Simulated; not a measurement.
# Zr2SeN2, a composed functional: a self-consistent calculation at fixed positions

Program: an electronic-structure code (development build), plane waves with its own PAW datasets. The cell is a known structure type with other elements put in, at an estimated volume. It was generated, and needn't be a real material.

## Input

Lengths are in Å, energies in eV and positions fractional. Keys for the starting density, mixing and convergence are left out.

```yaml
crystal:
  lattice:
    - [0.0, 3.572162, 0.0]
    - [3.572162, 0.0, 0.0]
    - [1.786081, 1.786081, -5.677729]
  atoms:
    - { symbol: Zr, position: [0.344, 0.344, 0.312] }
    - { symbol: Zr, position: [0.656, 0.656, 0.688] }
    - { symbol: Se, position: [0.0, 0.0, 0.0] }
    - { symbol: "N", position: [0.25, 0.75, 0.5] }
    - { symbol: "N", position: [0.75, 0.25, 0.5] }
kpoints:
  mp_grid: { grid: [5, 5, 3], shift: [0.5, 0.5, 0.0] }
magnetization:
  spin_polarized: false
scf:
  occupations: { method: gaussian, width: 0.0214 }
  lower_state_search: "off"
hamiltonian:
  pseudopotentials: { kind: paw }
  xc: { exchange: { rpw86: 0.34, slater: 0.66 }, correlation: pbe }
basis:
  ecutwfc: 420
```

## Result

- Free energy: -14350.5275 eV per cell, -2870.1055 eV per atom (its zero depends on the PAW datasets)
- Energy extrapolated to zero smearing: -14350.5275 eV per cell
- Valence electrons: 50
- k-points at the start of the run: 24
- Spin: not polarised

Electrons near each atom are the smooth valence density's integral over a sphere (radii in Å: Zr 1.40, Se 1.40, N 1.02). The spheres may overlap, only waves up to 11 Å⁻¹ are summed, and the values aren't ionic charges.

| Atom | Electrons |
|---|---|
| Zr 1 | 10.53 |
| Zr 2 | 10.53 |
| Se 3 | 15.04 |
| N 4 | 5.12 |
| N 5 | 5.12 |

Long-wave Fourier components of the smooth valence density, as the integral over the cell of the density times exp(-iG·r), in electrons:

| h k l | d, Å | Re | Im |
|---|---|---|---|
| 0 0 1 | 5.678 | -2.30 | 0.00 |
| 0 1 0 | 3.408 | 4.34 | 0.00 |
| 0 1 1 | 3.408 | 4.34 | 0.00 |
| 1 0 0 | 3.408 | 4.34 | 0.00 |
| 1 0 1 | 3.408 | 4.34 | 0.00 |
| 0 0 2 | 2.839 | 9.34 | 0.00 |
| 0 1 2 | 2.598 | 19.5 | 0.00 |
| 0 1 -1 | 2.598 | 19.5 | 0.00 |
| 1 0 2 | 2.598 | 19.5 | 0.00 |
| 1 0 -1 | 2.598 | 19.5 | 0.00 |
| 1 1 1 | 2.526 | 13.1 | 0.00 |
| 1 -1 0 | 2.526 | 13.1 | 0.00 |
| 1 1 0 | 2.308 | 11.0 | 0.00 |
| 1 1 2 | 2.308 | 11.0 | 0.00 |

This state isn't known to be the ground state.
